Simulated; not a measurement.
# N2COSH, r2SCAN: a self-consistent calculation at fixed positions

Program: an electronic-structure code (development build), plane waves with its own PAW datasets. The system is an isolated atom, molecule or cluster in a periodic box.

## Input

Lengths are in Å, energies in eV and positions fractional. Keys for the starting density, mixing and convergence are left out.

```yaml
crystal:
  lattice:
    - [12.099993, 0.0, 0.0]
    - [0.0, 11.271324, 0.0]
    - [0.0, 0.0, 11.578969]
  atoms:
    - { symbol: "N", position: [0.520772719, 0.477916897, 0.609734609], spin: 1.0 }
    - { symbol: C, position: [0.445291848, 0.543012653, 0.530205386] }
    - { symbol: "N", position: [0.475165317, 0.530297488, 0.429142786] }
    - { symbol: O, position: [0.556872137, 0.458676371, 0.390265391] }
    - { symbol: S, position: [0.614001046, 0.401549153, 0.518253682] }
    - { symbol: H, position: [0.385998954, 0.598450847, 0.563373509] }
kpoints:
  mp_grid: { grid: [1, 1, 1], shift: [0.0, 0.0, 0.0] }
magnetization:
  spin_polarized: true
scf:
  occupations: { method: fermi_dirac, width: 0.0311 }
hamiltonian:
  pseudopotentials: { kind: paw }
  xc: r2scan
basis:
  ecutwfc: 500
```

## Result

- Free energy: -2505.8846 eV per cell, -417.6474 eV per atom (its zero depends on the PAW datasets)
- Energy extrapolated to zero smearing: -2505.8846 eV per cell
- Valence electrons: 27
- k-points at the start of the run: 1
- Spin: collinear
- Total spin moment of the cell: about 1.0 μB

Electrons near each atom are the smooth valence density's integral over a sphere (radii in Å: N 1.02, C 1.06, O 0.95, S 1.32, H 0.66). The spheres may overlap, only waves up to 11 Å⁻¹ are summed, and the values aren't ionic charges. The spin moments are the program's own, from other spheres that don't overlap.

| Atom | Electrons | Spin moment, μB |
|---|---|---|
| N 1 | 4.91 | 0.31 |
| C 2 | 5.03 | -0.02 |
| N 3 | 5.66 | 0.07 |
| O 4 | 5.83 | 0.10 |
| S 5 | 5.65 | 0.10 |
| H 6 | 0.93 | 0.00 |

Long-wave Fourier components of the smooth valence density, as its integral over the cell times exp(-iG·r), in electrons:

| h k l | d, Å | Re | Im |
|---|---|---|---|
| 1 0 0 | 12.100 | -23.8 | 3.76 |
| 0 0 1 | 11.579 | -22.8 | -1.02 |
| 0 1 0 | 11.271 | -24.3 | -2.96 |
| 1 0 1 | 8.366 | 20.5 | -2.01 |
| 1 0 -1 | 8.366 | 19.4 | -4.14 |
| 1 1 0 | 8.247 | 25.0 | -0.84 |
| 1 -1 0 | 8.247 | 18.3 | -5.17 |
| 0 1 1 | 8.077 | 20.3 | 3.53 |
| 0 1 -1 | 8.077 | 20.5 | 1.34 |
| 1 1 1 | 6.718 | -21.5 | -0.36 |
| 1 1 -1 | 6.718 | -20.6 | 1.73 |
| 1 -1 1 | 6.718 | -15.7 | 2.96 |
| 1 -1 -1 | 6.718 | -14.4 | 5.22 |
| 2 0 0 | 6.050 | 16.4 | -5.11 |

This state isn't known to be the ground state.
